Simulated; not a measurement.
# ErRu3B2, PBE: a self-consistent calculation at fixed positions

Program: an electronic-structure code (development build), plane waves with its own PAW datasets. The cell is a known structure type with other elements put in, then strained and with its atoms displaced. It was generated, and needn't be a real material.

## Input

Lengths are in Å, energies in eV and positions fractional. Keys for the starting density, mixing and convergence are left out.

```yaml
crystal:
  lattice:
    - [5.495178, -0.028173, -0.006574]
    - [-2.771987, 4.657163, 0.012831]
    - [-0.003601, 0.006037, 3.030715]
  atoms:
    - { symbol: Er, position: [0.001694, 0.997059, 0.970459] }
    - { symbol: Ru, position: [0.511442, 0.011874, 0.504781] }
    - { symbol: Ru, position: [0.505525, 0.493919, 0.493249] }
    - { symbol: Ru, position: [0.003607, 0.498538, 0.506764] }
    - { symbol: B, position: [0.332188, 0.665119, 0.014482] }
    - { symbol: B, position: [0.672717, 0.339292, 0.994611] }
kpoints:
  mp_grid: { grid: [4, 4, 6], shift: [0.5, 0.0, 0.5] }
magnetization:
  spin_polarized: false
scf:
  occupations: { method: fermi_dirac }
  lower_state_search: "off"
hamiltonian:
  pseudopotentials: { kind: paw }
  xc: pbe
basis:
  ecutwfc: 420
```

## Result

- Free energy: -30036.2021 eV per cell, -5006.0337 eV per atom (its zero depends on the PAW datasets)
- Energy extrapolated to zero smearing: -30035.8995 eV per cell
- Valence electrons: 76
- k-points at the start of the run: 48
- Spin: not polarised

Electrons near each atom are the smooth valence density's integral over a sphere (radii in Å: Er 1.40, Ru 1.40, B 1.15). The spheres may overlap, only waves up to 11 Å⁻¹ are summed, and the values aren't ionic charges.

| Atom | Electrons |
|---|---|
| Er 1 | 20.12 |
| Ru 2 | 15.58 |
| Ru 3 | 15.55 |
| Ru 4 | 15.59 |
| B 5 | 3.13 |
| B 6 | 3.30 |

Long-wave Fourier components of the smooth valence density, as its integral over the cell times exp(-iG·r), in electrons:

| h k l | d, Å | Re | Im |
|---|---|---|---|
| 1 -1 0 | 4.751 | 3.04 | -1.10 |
| 1 0 0 | 4.708 | 3.20 | 0.93 |
| 0 1 0 | 4.643 | 2.96 | -1.21 |
| 0 0 1 | 3.031 | -12.0 | 2.92 |
| 2 -1 0 | 2.748 | 7.07 | 0.27 |
| 1 -2 0 | 2.709 | 7.01 | -0.68 |
| 1 1 0 | 2.685 | 7.00 | 1.47 |
| 1 -1 -1 | 2.560 | 19.7 | -1.50 |
| 1 -1 1 | 2.550 | 20.0 | 1.46 |
| 1 0 1 | 2.548 | 19.7 | 2.08 |
| 1 0 -1 | 2.548 | 19.9 | -3.67 |
| 0 1 1 | 2.542 | 19.8 | 3.89 |
| 0 1 -1 | 2.533 | 19.6 | -1.42 |
| 2 -2 0 | 2.375 | 33.4 | -2.22 |

This state isn't known to be the ground state.
